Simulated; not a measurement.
# Fe2Yb2Na2, PBEsol: a self-consistent calculation at fixed positions

Program: an electronic-structure code (development build), plane waves with its own PAW datasets. The cell is a known structure type with other elements put in, at an estimated volume. It was generated, and needn't be a real material.

## Input

Lengths are in Å, energies in eV and positions fractional. Keys for the starting density, mixing and convergence are left out.

```yaml
crystal:
  lattice:
    - [0.0, 4.00756718, 0.0]
    - [5.44419472, -2.00378359, 0.0]
    - [-1.24028279, 2.00378359, -5.46282593]
  atoms:
    - { symbol: Fe, position: [0.19929, 0.80653, 0.40795] }
    - { symbol: Fe, position: [0.80071, 0.19347, 0.59205] }
    - { symbol: Yb, position: [0.4405, 0.65864, 0.77764] }
    - { symbol: Yb, position: [0.5595, 0.34136, 0.22236] }
    - { symbol: Na, position: [0.15497, 0.11527, 0.80533] }
    - { symbol: Na, position: [0.84503, 0.88473, 0.19467] }
kpoints:
  mp_grid: { grid: [5, 4, 4], shift: [0.0, 0.5, 0.0] }
magnetization:
  spin_polarized: false
scf:
  occupations: { method: fermi_dirac, width: 0.0229 }
  lower_state_search: "off"
hamiltonian:
  pseudopotentials: { kind: paw }
  xc: pbesol
basis:
  ecutwfc: 420
```

## Result

- Free energy: -39195.3405 eV per cell, -6532.5567 eV per atom (its zero depends on the PAW datasets)
- Energy extrapolated to zero smearing: -39195.3237 eV per cell
- Valence electrons: 98
- k-points at the start of the run: 40
- Spin: not polarised

Electrons near each atom are the smooth valence density's integral over a sphere (radii in Å: Fe 1.40, Yb 1.40, Na 1.40). The spheres may overlap, only waves up to 11 Å⁻¹ are summed, and the values aren't ionic charges.

| Atom | Electrons |
|---|---|
| Fe 1 | 15.39 |
| Fe 2 | 15.39 |
| Yb 3 | 22.05 |
| Yb 4 | 22.05 |
| Na 5 | 8.82 |
| Na 6 | 8.82 |

Long-wave Fourier components of the smooth valence density, as its integral over the cell times exp(-iG·r), in electrons:

| h k l | d, Å | Re | Im |
|---|---|---|---|
| 0 0 1 | 5.463 | -11.5 | 0.00 |
| 0 1 0 | 5.309 | -0.76 | 0.00 |
| 0 1 -1 | 4.314 | 1.27 | 0.00 |
| 1 0 0 | 3.635 | -17.9 | 0.00 |
| 1 -1 1 | 3.635 | -17.9 | 0.00 |
| 1 0 1 | 3.464 | 1.23 | 0.00 |
| 1 -1 0 | 3.464 | 1.23 | 0.00 |
| 0 1 1 | 3.445 | -14.8 | 0.00 |
| 0 0 2 | 2.731 | -30.3 | 0.00 |
| 1 0 -1 | 2.721 | -18.0 | 0.00 |
| 1 -1 2 | 2.721 | -18.0 | 0.00 |
| 0 1 -2 | 2.682 | 32.9 | 0.00 |
| 1 1 0 | 2.682 | 44.5 | 0.00 |
| 1 -2 1 | 2.682 | 44.5 | 0.00 |

This state isn't known to be the ground state.
